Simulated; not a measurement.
# IrF6Ba, r2SCAN: a self-consistent calculation at fixed positions

Program: an electronic-structure code (development build), plane waves with its own PAW datasets. The cell is strained, with displaced atoms. It was generated, and needn't be a real material.

## Input

Lengths are in Å, energies in eV and positions fractional. Keys for the starting density, mixing and convergence are left out.

```yaml
crystal:
  lattice:
    - [3.710303, 2.155713, 2.420631]
    - [-3.710196, 2.110346, 2.460372]
    - [-0.039235, -4.28918, 2.460847]
  atoms:
    - { symbol: Ir, position: [0.008013, 0.003573, 0.004071] }
    - { symbol: F, position: [0.224045, 0.324781, 0.920851] }
    - { symbol: F, position: [0.945676, 0.21533, 0.319141] }
    - { symbol: F, position: [0.350756, 0.938299, 0.257692] }
    - { symbol: F, position: [0.747912, 0.664673, 0.070081] }
    - { symbol: F, position: [0.053047, 0.768655, 0.65681] }
    - { symbol: F, position: [0.685029, 0.059, 0.765411] }
    - { symbol: Ba, position: [0.501359, 0.486807, 0.507315] }
kpoints:
  mp_grid: { grid: [4, 4, 4], shift: [0.5, 0.5, 0.0] }
magnetization:
  spin_polarized: false
scf:
  occupations: { method: gaussian, width: 0.1776 }
  lower_state_search: "off"
hamiltonian:
  pseudopotentials: { kind: paw }
  xc: r2scan
basis:
  ecutwfc: 500
```

## Result

- Free energy: -22775.5547 eV per cell, -2846.9443 eV per atom (its zero depends on the PAW datasets)
- Energy extrapolated to zero smearing: -22775.4691 eV per cell
- Valence electrons: 69
- k-points at the start of the run: 32
- Spin: not polarised

Electrons near each atom are the smooth valence density's integral over a sphere (radii in Å: Ir 1.40, F 0.96, Ba 1.40). The spheres may overlap, only waves up to 11 Å⁻¹ are summed, and the values aren't ionic charges.

| Atom | Electrons |
|---|---|
| Ir 1 | 16.41 |
| F 2 | 6.76 |
| F 3 | 6.78 |
| F 4 | 6.71 |
| F 5 | 6.71 |
| F 6 | 6.72 |
| F 7 | 6.76 |
| Ba 8 | 7.28 |

Long-wave Fourier components of the smooth valence density, as its integral over the cell times exp(-iG·r), in electrons:

| h k l | d, Å | Re | Im |
|---|---|---|---|
| 0 0 1 | 4.848 | 12.6 | -0.24 |
| 0 1 0 | 4.835 | 15.0 | -0.72 |
| 1 0 0 | 4.820 | 13.7 | 0.24 |
| 1 0 -1 | 3.728 | 12.9 | -0.15 |
| 1 -1 0 | 3.710 | 14.8 | 0.96 |
| 0 1 -1 | 3.689 | 11.3 | 0.04 |
| 0 1 1 | 3.208 | 7.58 | -2.01 |
| 1 1 0 | 3.178 | 7.59 | -1.25 |
| 1 0 1 | 3.175 | 8.04 | 1.43 |
| 1 -1 -1 | 2.970 | 15.2 | 1.14 |
| 1 1 -1 | 2.935 | 15.9 | -1.98 |
| 1 -1 1 | 2.924 | 14.9 | 2.02 |
| 1 1 1 | 2.447 | -22.8 | -1.85 |
| 0 0 2 | 2.424 | 1.11 | 0.36 |

This state isn't known to be the ground state.
